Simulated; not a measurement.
# Cl8C2, r2SCAN: a self-consistent calculation at fixed positions

Program: an electronic-structure code (development build), plane waves with its own PAW datasets. The cell is a known structure type with other elements put in, then strained and with its atoms displaced. It was generated, and needn't be a real material.

## Input

Lengths are in Å, energies in eV and positions fractional. Keys for the starting density, mixing and convergence are left out.

```yaml
crystal:
  lattice:
    - [-4.125647, 4.086165, 3.590909]
    - [4.194302, -4.162516, 3.751714]
    - [4.060814, 4.097683, -3.675579]
  atoms:
    - { symbol: Cl, position: [0.332114, 0.774285, 0.54208] }
    - { symbol: Cl, position: [0.813275, 0.74581, 0.430637] }
    - { symbol: Cl, position: [0.746514, 0.777279, 0.970085] }
    - { symbol: Cl, position: [0.83275, 0.370547, 0.076094] }
    - { symbol: Cl, position: [0.603526, 0.144368, 0.449355] }
    - { symbol: Cl, position: [0.205689, 0.606411, 0.934693] }
    - { symbol: Cl, position: [0.298992, 0.271981, 0.080491] }
    - { symbol: Cl, position: [0.217621, 0.249773, 0.525614] }
    - { symbol: C, position: [0.081607, 0.855881, 0.20165] }
    - { symbol: C, position: [0.874143, 0.13401, 0.728224] }
kpoints:
  mp_grid: { grid: [4, 3, 3], shift: [0.0, 0.0, 0.5] }
magnetization:
  spin_polarized: false
scf:
  occupations: { method: fermi_dirac }
  lower_state_search: "off"
hamiltonian:
  pseudopotentials: { kind: paw }
  xc: r2scan
total_charge: 1
basis:
  ecutwfc: 500
```

## Result

- Free energy: -9158.0375 eV per cell, -915.8038 eV per atom (its zero depends on the PAW datasets)
- Energy extrapolated to zero smearing: -9157.7589 eV per cell
- Valence electrons: 63
- k-points at the start of the run: 19
- Spin: not polarised

Electrons near each atom are the smooth valence density's integral over a sphere (radii in Å: Cl 1.28, C 1.06). The spheres may overlap, only waves up to 11 Å⁻¹ are summed, and the values aren't ionic charges.

| Atom | Electrons |
|---|---|
| Cl 1 | 5.81 |
| Cl 2 | 5.83 |
| Cl 3 | 5.95 |
| Cl 4 | 5.84 |
| Cl 5 | 5.87 |
| Cl 6 | 5.83 |
| Cl 7 | 5.82 |
| Cl 8 | 5.84 |
| C 9 | 2.82 |
| C 10 | 2.73 |

Long-wave Fourier components of the smooth valence density, as its integral over the cell times exp(-iG·r), in electrons:

| h k l | d, Å | Re | Im |
|---|---|---|---|
| 1 -1 0 | 5.856 | 1.31 | 1.51 |
| 0 0 1 | 5.766 | -0.30 | -3.73 |
| 0 1 0 | 5.536 | 0.09 | 0.61 |
| 0 1 -1 | 5.520 | -8.97 | 0.46 |
| 1 0 -1 | 5.436 | 4.08 | 2.06 |
| 1 0 0 | 5.409 | 3.48 | -1.38 |
| 1 -1 -1 | 4.127 | 10.1 | 3.09 |
| 1 -1 1 | 4.091 | -7.43 | -1.19 |
| 1 1 -1 | 3.670 | -1.17 | -2.77 |
| 1 -2 0 | 3.344 | 2.17 | -1.31 |
| 1 -2 1 | 3.331 | 5.06 | -2.08 |
| 0 1 1 | 3.286 | -8.48 | 0.24 |
| 0 1 -2 | 3.276 | 4.98 | 0.75 |
| 2 -1 -1 | 3.276 | -3.93 | 0.53 |

This state isn't known to be the ground state.
